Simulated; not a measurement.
# Pt2Sb2, a composed functional: a self-consistent calculation at fixed positions

Program: an electronic-structure code (development build), plane waves with its own PAW datasets. The cell is strained, with displaced atoms. It was generated, and needn't be a real material.

## Input

Lengths are in Å, energies in eV and positions fractional. Keys for the starting density, mixing and convergence are left out.

```yaml
crystal:
  lattice:
    - [2.070081, 3.556687, -0.006645]
    - [-2.063737, 3.553024, 0.025246]
    - [-0.042253, 0.014229, 5.534942]
  atoms:
    - { symbol: Pt, position: [0.002418, 0.989741, 0.995948] }
    - { symbol: Pt, position: [0.011296, 0.000212, 0.50826] }
    - { symbol: Sb, position: [0.342246, 0.312474, 0.255185] }
    - { symbol: Sb, position: [0.67625, 0.660682, 0.751808] }
kpoints:
  mp_grid: { grid: [3, 3, 2], shift: [0, 0, 0] }
magnetization:
  spin_polarized: false
scf:
  occupations: { method: fermi_dirac }
hamiltonian:
  pseudopotentials: { kind: paw }
  xc:
    exchange: hjs_pbesol
    correlation: pbesol
    exx: { coeff: 0.194, omega: 0.242 }
basis:
  ecutwfc: 420
```

## Result

The hybrid ran on the mesh above. Its free energy and density were then corrected to a 5×5×3 mesh, by adding the change that a PBEsol run showed between the two meshes.

- Free energy: -37683.2312 eV per cell, -9420.8078 eV per atom (its zero depends on the PAW datasets)
- Valence electrons: 66
- k-points at the start of the run: 10
- Spin: not polarised

Electrons near each atom are the smooth valence density's integral over a sphere (radii in Å: Pt 1.40, Sb 1.40). The spheres may overlap, only waves up to 11 Å⁻¹ are summed, and the values aren't ionic charges.

| Atom | Electrons |
|---|---|
| Pt 1 | 17.17 |
| Pt 2 | 17.19 |
| Sb 3 | 13.14 |
| Sb 4 | 13.18 |

Long-wave Fourier components of the smooth valence density, as its integral over the cell times exp(-iG·r), in electrons:

| h k l | d, Å | Re | Im |
|---|---|---|---|
| 0 0 1 | 5.534 | -0.24 | 1.19 |
| 1 0 0 | 3.576 | 15.0 | -0.50 |
| 0 1 0 | 3.571 | 15.8 | 0.00 |
| 1 1 0 | 3.555 | 14.0 | -0.57 |
| 0 1 1 | 3.022 | -15.7 | 0.60 |
| 1 0 -1 | 3.018 | 15.5 | -0.79 |
| 1 1 1 | 2.998 | 15.0 | 2.24 |
| 1 0 1 | 2.989 | -15.0 | 2.66 |
| 1 1 -1 | 2.984 | -14.6 | -0.21 |
| 0 1 -1 | 2.979 | 15.6 | 1.54 |
| 0 0 2 | 2.767 | 3.66 | 0.20 |
| 0 1 2 | 2.204 | 21.1 | 0.32 |
| 1 0 -2 | 2.200 | 21.1 | -0.34 |
| 1 1 2 | 2.189 | 21.4 | -0.68 |

This state isn't known to be the ground state.
